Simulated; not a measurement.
# LuMn6Ge6, a composed functional: a self-consistent calculation at fixed positions

Program: an electronic-structure code (development build), plane waves with its own PAW datasets. The cell is strained, with displaced atoms. It was generated, and needn't be a real material.

## Input

Lengths are in Å, energies in eV and positions fractional. Keys for the starting density, mixing and convergence are left out.

```yaml
crystal:
  lattice:
    - [5.326717, 0.024817, -0.13917]
    - [-2.641866, 4.481937, -0.078473]
    - [-0.217255, -0.266886, 8.466857]
  atoms:
    - { symbol: Lu, position: [0.030135, 0.053863, 0.996202] }
    - { symbol: Mn, position: [0.500615, 0.967477, 0.262569] }
    - { symbol: Mn, position: [0.544888, 0.530498, 0.264589] }
    - { symbol: Mn, position: [0.951493, 0.463626, 0.26432] }
    - { symbol: Mn, position: [0.968504, 0.472765, 0.754346] }
    - { symbol: Mn, position: [0.50451, 0.528033, 0.75615] }
    - { symbol: Mn, position: [0.524723, 0.017166, 0.771037] }
    - { symbol: Ge, position: [0.346496, 0.657039, 0.497459] }
    - { symbol: Ge, position: [0.668592, 0.320254, 0.503441] }
    - { symbol: Ge, position: [0.37511, 0.681634, 0.987815] }
    - { symbol: Ge, position: [0.676225, 0.322943, 0.994078] }
    - { symbol: Ge, position: [0.991468, 0.985275, 0.348214] }
    - { symbol: Ge, position: [0.00513, 0.004372, 0.681996] }
kpoints:
  mp_grid: { grid: [4, 4, 2], shift: [0.0, 0.0, 0.0] }
magnetization:
  spin_polarized: false
scf:
  occupations: { method: gaussian, width: 0.0472 }
  lower_state_search: "off"
hamiltonian:
  pseudopotentials: { kind: paw }
  xc:
    exchange: { pbe: { weight: 1.0, kappa: 1.152, mu: 0.1432 } }
    correlation: pbesol
basis:
  ecutwfc: 420
```

## Result

- Free energy: -63498.2894 eV per cell, -4884.4838 eV per atom (its zero depends on the PAW datasets)
- Energy extrapolated to zero smearing: -63498.2774 eV per cell
- Valence electrons: 199
- k-points at the start of the run: 20
- Spin: not polarised

Electrons near each atom are the smooth valence density's integral over a sphere (radii in Å: Lu 1.40, Mn 1.40, Ge 1.40). The spheres may overlap, only waves up to 11 Å⁻¹ are summed, and the values aren't ionic charges.

| Atom | Electrons |
|---|---|
| Lu 1 | 22.95 |
| Mn 2 | 14.72 |
| Mn 3 | 14.79 |
| Mn 4 | 14.74 |
| Mn 5 | 14.77 |
| Mn 6 | 14.77 |
| Mn 7 | 14.86 |
| Ge 8 | 12.98 |
| Ge 9 | 13.04 |
| Ge 10 | 13.19 |
| Ge 11 | 13.24 |
| Ge 12 | 12.94 |
| Ge 13 | 12.94 |

Long-wave Fourier components of the smooth valence density, as its integral over the cell times exp(-iG·r), in electrons:

| h k l | d, Å | Re | Im |
|---|---|---|---|
| 0 0 1 | 8.445 | 9.49 | 3.42 |
| 1 0 0 | 4.591 | -7.60 | 11.4 |
| 1 -1 0 | 4.563 | -3.50 | 8.20 |
| 0 1 0 | 4.487 | -3.26 | -5.99 |
| 0 0 2 | 4.223 | -18.8 | 16.9 |
| 1 0 -1 | 4.171 | 3.39 | -3.54 |
| 0 1 -1 | 4.072 | 6.51 | -7.38 |
| 1 -1 -1 | 4.034 | 9.97 | 3.03 |
| 1 -1 1 | 3.996 | 5.87 | 4.27 |
| 1 0 1 | 3.909 | 9.67 | -1.89 |
| 0 1 1 | 3.861 | 15.2 | -5.55 |
| 1 0 -2 | 3.235 | 8.21 | -7.73 |
| 0 1 -2 | 3.178 | 12.0 | -8.38 |
| 1 -1 -2 | 3.117 | 11.2 | 5.31 |

This state isn't known to be the ground state.
